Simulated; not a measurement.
# Cu8P4Os, r2SCAN: a self-consistent calculation at fixed positions

Program: an electronic-structure code (development build), plane waves with its own PAW datasets. The cell is a crystal's, with a point defect. It was generated, and needn't be a real material.

## Input

Lengths are in Å, energies in eV and positions fractional. Keys for the starting density, mixing and convergence are left out.

```yaml
crystal:
  lattice:
    - [-0.053531, -0.028946, 3.715739]
    - [4.87845, -4.8555, 1.825563]
    - [5.010811, 4.93433, -1.966251]
  atoms:
    - { symbol: Cu, position: [0.428351, 0.809646, 0.649773] }
    - { symbol: P, position: [0.231005, 0.338383, 0.806756] }
    - { symbol: P, position: [0.567119, 0.188316, 0.344399] }
    - { symbol: P, position: [0.774735, 0.661931, 0.189741] }
    - { symbol: Cu, position: [0.673689, 0.557383, 0.892608] }
    - { symbol: Cu, position: [0.238913, 0.11175, 0.569681] }
    - { symbol: Cu, position: [0.331389, 0.434524, 0.107156] }
    - { symbol: Cu, position: [0.782449, 0.881749, 0.44254] }
    - { symbol: Cu, position: [0.364161, 0.655505, 0.375462] }
    - { symbol: P, position: [0.007501, 0.622439, 0.647894] }
    - { symbol: Cu, position: [0.638881, 0.34164, 0.628501] }
    - { symbol: Cu, position: [0.978045, 0.388308, 0.354319] }
    - { symbol: Os, position: [0.017305, 0.001219, 0.000624] }
kpoints:
  mp_grid: { grid: [5, 3, 3], shift: [0.5, 0.0, 0.0] }
magnetization:
  spin_polarized: false
scf:
  occupations: { method: gaussian, width: 0.0115 }
  lower_state_search: "off"
hamiltonian:
  pseudopotentials: { kind: paw }
  xc: r2scan
total_charge: -1
basis:
  ecutwfc: 500
```

## Result

- Free energy: -67461.0259 eV per cell, -5189.3097 eV per atom (its zero depends on the PAW datasets)
- Energy extrapolated to zero smearing: -67461.0257 eV per cell
- Valence electrons: 189
- k-points at the start of the run: 23
- Spin: not polarised

Electrons near each atom are the smooth valence density's integral over a sphere (radii in Å: Cu 1.40, P 1.39, Os 1.40). The spheres may overlap, only waves up to 11 Å⁻¹ are summed, and the values aren't ionic charges.

| Atom | Electrons |
|---|---|
| Cu 1 | 19.38 |
| P 2 | 5.18 |
| P 3 | 5.02 |
| P 4 | 5.11 |
| Cu 5 | 19.08 |
| Cu 6 | 19.17 |
| Cu 7 | 19.11 |
| Cu 8 | 19.23 |
| Cu 9 | 19.28 |
| P 10 | 5.13 |
| Cu 11 | 19.30 |
| Cu 12 | 19.26 |
| Os 13 | 14.29 |

Long-wave Fourier components of the smooth valence density, as its integral over the cell times exp(-iG·r), in electrons:

| h k l | d, Å | Re | Im |
|---|---|---|---|
| 0 0 1 | 7.000 | -39.2 | 1.72 |
| 0 1 0 | 6.891 | -24.6 | 3.61 |
| 0 1 1 | 4.943 | -18.1 | 9.28 |
| 0 1 -1 | 4.880 | -18.9 | -17.1 |
| 1 0 -1 | 3.510 | 17.5 | 21.5 |
| 0 0 2 | 3.500 | 24.5 | -1.61 |
| 1 1 -1 | 3.489 | -16.5 | 4.41 |
| 1 0 0 | 3.454 | -18.0 | -4.76 |
| 0 2 0 | 3.446 | 11.8 | 22.7 |
| 1 1 0 | 3.445 | 12.4 | -23.2 |
| 0 1 2 | 3.137 | -0.07 | -15.8 |
| 0 2 1 | 3.107 | 41.1 | -21.2 |
| 0 1 -2 | 3.104 | 44.0 | 16.5 |
| 0 2 -1 | 3.076 | 30.0 | -3.73 |

This state isn't known to be the ground state.
